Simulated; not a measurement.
# Ni2P2, PBE0: a self-consistent calculation at fixed positions

Program: an electronic-structure code (development build), plane waves with its own PAW datasets. The cell is a known structure type with other elements put in, then strained and with its atoms displaced. It was generated, and needn't be a real material.

## Input

Lengths are in Å, energies in eV and positions fractional. Keys for the starting density, mixing and convergence are left out.

```yaml
crystal:
  lattice:
    - [1.728132, 3.065967, 0.028243]
    - [-1.699958, 3.049701, 0.008472]
    - [0.027538, 0.029523, 4.771833]
  atoms:
    - { symbol: Ni, position: [0.96773, 0.986061, 0.047823] }
    - { symbol: Ni, position: [0.935577, 0.070845, 0.502793] }
    - { symbol: P, position: [0.350774, 0.352371, 0.238849] }
    - { symbol: P, position: [0.68766, 0.641887, 0.664807] }
kpoints:
  mp_grid: { grid: [4, 4, 2], shift: [0, 0, 0] }
magnetization:
  spin_polarized: false
scf:
  occupations: { method: fermi_dirac }
hamiltonian:
  pseudopotentials: { kind: paw }
  xc: pbe0
basis:
  ecutwfc: 420
```

## Result

The hybrid ran on the mesh above. Its free energy and density were then corrected to a 6×6×4 mesh, by adding the change that a PBE run showed between the two meshes.

- Free energy: -13187.8952 eV per cell, -3296.9738 eV per atom (its zero depends on the PAW datasets)
- Valence electrons: 46
- k-points at the start of the run: 20
- Spin: not polarised

Electrons near each atom are the smooth valence density's integral over a sphere (radii in Å: Ni 1.38, P 1.39). The spheres may overlap, only waves up to 11 Å⁻¹ are summed, and the values aren't ionic charges.

| Atom | Electrons |
|---|---|
| Ni 1 | 18.34 |
| Ni 2 | 18.95 |
| P 3 | 5.18 |
| P 4 | 5.22 |

Long-wave Fourier components of the smooth valence density, as its integral over the cell times exp(-iG·r), in electrons:

| h k l | d, Å | Re | Im |
|---|---|---|---|
| 0 0 1 | 4.771 | -2.15 | -4.90 |
| 1 1 0 | 3.058 | 25.6 | 3.57 |
| 1 0 0 | 3.002 | 24.3 | 8.39 |
| 0 1 0 | 2.978 | 23.8 | -4.76 |
| 1 1 1 | 2.589 | 2.25 | 1.09 |
| 1 1 -1 | 2.560 | -3.82 | 8.09 |
| 1 0 1 | 2.559 | -0.70 | -6.33 |
| 0 1 -1 | 2.531 | 2.05 | 9.43 |
| 1 0 -1 | 2.523 | 1.37 | 0.04 |
| 0 1 1 | 2.522 | -0.17 | 2.53 |
| 0 0 2 | 2.386 | 20.6 | -8.26 |
| 1 1 2 | 1.892 | 19.4 | -3.93 |
| 1 0 2 | 1.882 | 18.7 | -0.13 |
| 1 1 -2 | 1.870 | 16.2 | 7.51 |

This state isn't known to be the ground state.
